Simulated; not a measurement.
# SnY2Au2, a composed functional: a self-consistent calculation at fixed positions

Program: an electronic-structure code (development build), plane waves with its own PAW datasets. The cell is a crystal's, with a point defect. It was generated, and needn't be a real material.

## Input

Lengths are in Å, energies in eV and positions fractional. Keys for the starting density, mixing and convergence are left out.

```yaml
crystal:
  lattice:
    - [2.340626, 4.057056, 0.009523]
    - [-2.304936, 4.03645, -0.019045]
    - [0.045436, -0.008744, 7.41045]
  atoms:
    - { symbol: Sn, position: [0.663699, 0.644212, 0.474183] }
    - { symbol: "Y", position: [0.0161, 0.958972, 0.27065] }
    - { symbol: "Y", position: [0.013547, 0.995778, 0.779126] }
    - { symbol: Au, position: [0.674387, 0.662716, 0.076232] }
    - { symbol: Au, position: [0.358527, 0.365715, 0.576818] }
kpoints:
  mp_grid: { grid: [5, 5, 3], shift: [0.0, 0.0, 0.5] }
magnetization:
  spin_polarized: false
scf:
  occupations: { method: fermi_dirac, width: 0.0101 }
  lower_state_search: "off"
hamiltonian:
  pseudopotentials: { kind: paw }
  xc: { exchange: { slater: 0.58, rpbe: 0.42 }, correlation: pbesol }
basis:
  ecutwfc: 420
```

## Result

- Free energy: -39374.3802 eV per cell, -7874.8760 eV per atom (its zero depends on the PAW datasets)
- Energy extrapolated to zero smearing: -39374.3797 eV per cell
- Valence electrons: 74
- k-points at the start of the run: 38
- Spin: not polarised

Electrons near each atom are the smooth valence density's integral over a sphere (radii in Å: Sn 1.40, Y 1.40, Au 1.40). The spheres may overlap, only waves up to 11 Å⁻¹ are summed, and the values aren't ionic charges.

| Atom | Electrons |
|---|---|
| Sn 1 | 12.48 |
| Y 2 | 8.82 |
| Y 3 | 8.69 |
| Au 4 | 17.78 |
| Au 5 | 17.96 |

Long-wave Fourier components of the smooth valence density, as its integral over the cell times exp(-iG·r), in electrons:

| h k l | d, Å | Re | Im |
|---|---|---|---|
| 0 0 1 | 7.410 | -11.9 | -2.07 |
| 1 1 0 | 4.047 | 0.18 | -6.81 |
| 1 0 0 | 4.044 | -7.25 | 8.98 |
| 0 1 0 | 4.013 | -9.82 | 11.4 |
| 0 0 2 | 3.705 | 12.6 | -15.5 |
| 1 0 1 | 3.564 | 18.5 | 11.4 |
| 1 1 -1 | 3.555 | 10.7 | -16.1 |
| 1 1 1 | 3.548 | -12.3 | -10.6 |
| 0 1 -1 | 3.547 | -4.86 | 11.3 |
| 1 0 -1 | 3.536 | -4.48 | 12.1 |
| 0 1 1 | 3.512 | 19.9 | 11.5 |
| 1 0 2 | 2.745 | -20.0 | 18.8 |
| 0 1 -2 | 2.739 | -18.9 | -6.73 |
| 1 1 -2 | 2.736 | -18.8 | -14.2 |

This state isn't known to be the ground state.
